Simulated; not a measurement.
# Ni5Eu, PBE: a self-consistent calculation at fixed positions

Program: an electronic-structure code (development build), plane waves with its own PAW datasets. The cell matches entry 1525029 of the Crystallography Open Database, at 0.971 times its volume per atom.

## Input

Lengths are in Å, energies in eV and positions fractional. Keys for the starting density, mixing and convergence are left out.

```yaml
crystal:
  lattice:
    - [4.85745462, 0.0, 0.0]
    - [-2.42872731, 4.20667454, 0.0]
    - [0.0, 0.0, 3.90973106]
  atoms:
    - { symbol: Ni, position: [0.5, 0.0, 0.5], spin: 2.0 }
    - { symbol: Ni, position: [0.5, 0.5, 0.5], spin: -2.0 }
    - { symbol: Ni, position: [0.0, 0.5, 0.5], spin: 2.0 }
    - { symbol: Eu, position: [0.0, 0.0, 0.0], spin: -7.0 }
    - { symbol: Ni, position: [0.3333, 0.6667, 0.0], spin: 2.0 }
    - { symbol: Ni, position: [0.6666, 0.3333, 0.0], spin: -2.0 }
kpoints:
  mp_grid: { grid: [4, 4, 5], shift: [0.0, 0.0, 0.5] }
magnetization:
  spin_polarized: true
scf:
  occupations: { method: fermi_dirac }
hamiltonian:
  pseudopotentials: { kind: paw }
  xc: pbe
basis:
  ecutwfc: 420
```

## Result

- Free energy: -37966.1677 eV per cell, -6327.6946 eV per atom (its zero depends on the PAW datasets)
- Energy extrapolated to zero smearing: -37965.9901 eV per cell
- Valence electrons: 107
- k-points at the start of the run: 30
- Spin: collinear
- Total spin moment of the cell: about -4.7 μB

Electrons near each atom are the smooth valence density's integral over a sphere (radii in Å: Ni 1.38, Eu 1.40). The spheres may overlap, only waves up to 11 Å⁻¹ are summed, and the values aren't ionic charges. The spin moments are the program's own, from other spheres that don't overlap.

| Atom | Electrons | Spin moment, μB |
|---|---|---|
| Ni 1 | 17.97 | 0.44 |
| Ni 2 | 17.97 | 0.44 |
| Ni 3 | 17.97 | 0.44 |
| Eu 4 | 14.93 | -6.43 |
| Ni 5 | 17.95 | 0.42 |
| Ni 6 | 17.95 | 0.42 |

Long-wave Fourier components of the smooth valence density, as its integral over the cell times exp(-iG·r), in electrons:

| h k l | d, Å | Re | Im |
|---|---|---|---|
| 1 0 0 | 4.207 | -18.6 | 0.00 |
| 1 -1 0 | 4.207 | -18.6 | 0.00 |
| 0 1 0 | 4.207 | -18.6 | 0.00 |
| 0 0 1 | 3.910 | -3.25 | 0.00 |
| 1 0 1 | 2.864 | 9.25 | 0.00 |
| 1 0 -1 | 2.864 | 9.25 | 0.00 |
| 1 -1 1 | 2.864 | 9.25 | 0.00 |
| 1 -1 -1 | 2.864 | 9.25 | 0.00 |
| 0 1 1 | 2.864 | 9.26 | 0.00 |
| 0 1 -1 | 2.864 | 9.26 | 0.00 |
| 2 -1 0 | 2.429 | 19.7 | 0.02 |
| 1 1 0 | 2.429 | 19.7 | 0.01 |
| 1 -2 0 | 2.429 | 19.7 | 0.01 |
| 2 0 0 | 2.103 | 28.1 | -0.01 |

This state isn't known to be the ground state.
